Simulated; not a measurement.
# Y2Te2Ge2, a composed functional: a self-consistent calculation at fixed positions

Program: an electronic-structure code (development build), plane waves with its own PAW datasets. The cell is a known structure type with other elements put in, then strained and with its atoms displaced. It was generated, and needn't be a real material.

## Input

Lengths are in Å, energies in eV and positions fractional. Keys for the starting density, mixing and convergence are left out.

```yaml
crystal:
  lattice:
    - [4.098292, -0.013258, 0.020299]
    - [-0.013258, 4.113392, 0.022404]
    - [0.044583, 0.049208, 9.025011]
  atoms:
    - { symbol: "Y", position: [0.997269, 0.44521, 0.246428] }
    - { symbol: "Y", position: [0.512594, 0.997102, 0.755826] }
    - { symbol: Te, position: [0.987879, 0.539046, 0.636065] }
    - { symbol: Te, position: [0.491414, 0.014927, 0.368696] }
    - { symbol: Ge, position: [0.04433, 0.981791, 0.996075] }
    - { symbol: Ge, position: [0.501584, 0.500335, 0.99185] }
kpoints:
  mp_grid: { grid: [5, 5, 2], shift: [0.0, 0.5, 0.5] }
magnetization:
  spin_polarized: false
scf:
  occupations: { method: cold, width: 0.2671 }
  lower_state_search: "off"
hamiltonian:
  pseudopotentials: { kind: paw }
  xc: { exchange: { rpw86: 0.65, rpbe: 0.35 }, correlation: pbe }
basis:
  ecutwfc: 420
```

## Result

- Free energy: -30424.5025 eV per cell, -5070.7504 eV per atom (its zero depends on the PAW datasets)
- Energy extrapolated to zero smearing: -30424.5080 eV per cell
- Valence electrons: 82
- k-points at the start of the run: 25
- Spin: not polarised

Electrons near each atom are the smooth valence density's integral over a sphere (radii in Å: Y 1.40, Te 1.40, Ge 1.40). The spheres may overlap, only waves up to 11 Å⁻¹ are summed, and the values aren't ionic charges.

| Atom | Electrons |
|---|---|
| Y 1 | 8.93 |
| Y 2 | 8.95 |
| Te 3 | 14.20 |
| Te 4 | 14.20 |
| Ge 5 | 12.87 |
| Ge 6 | 12.86 |

Long-wave Fourier components of the smooth valence density, as its integral over the cell times exp(-iG·r), in electrons:

| h k l | d, Å | Re | Im |
|---|---|---|---|
| 0 0 1 | 9.024 | 7.25 | 1.31 |
| 0 0 2 | 4.512 | 5.34 | 2.05 |
| 0 1 0 | 4.113 | 0.68 | 0.80 |
| 1 0 0 | 4.098 | -0.46 | -2.06 |
| 0 1 1 | 3.758 | -5.61 | -3.83 |
| 1 0 1 | 3.745 | -1.66 | 0.23 |
| 0 1 -1 | 3.727 | 4.82 | 4.13 |
| 1 0 -1 | 3.717 | 1.17 | -6.27 |
| 0 1 2 | 3.056 | 3.27 | 21.4 |
| 1 0 2 | 3.049 | 0.46 | -23.3 |
| 0 1 -2 | 3.023 | -2.86 | -16.1 |
| 1 0 -2 | 3.019 | -2.26 | 16.8 |
| 0 0 3 | 3.008 | 33.4 | 1.50 |
| 1 -1 0 | 2.913 | -9.13 | -5.84 |

This state isn't known to be the ground state.
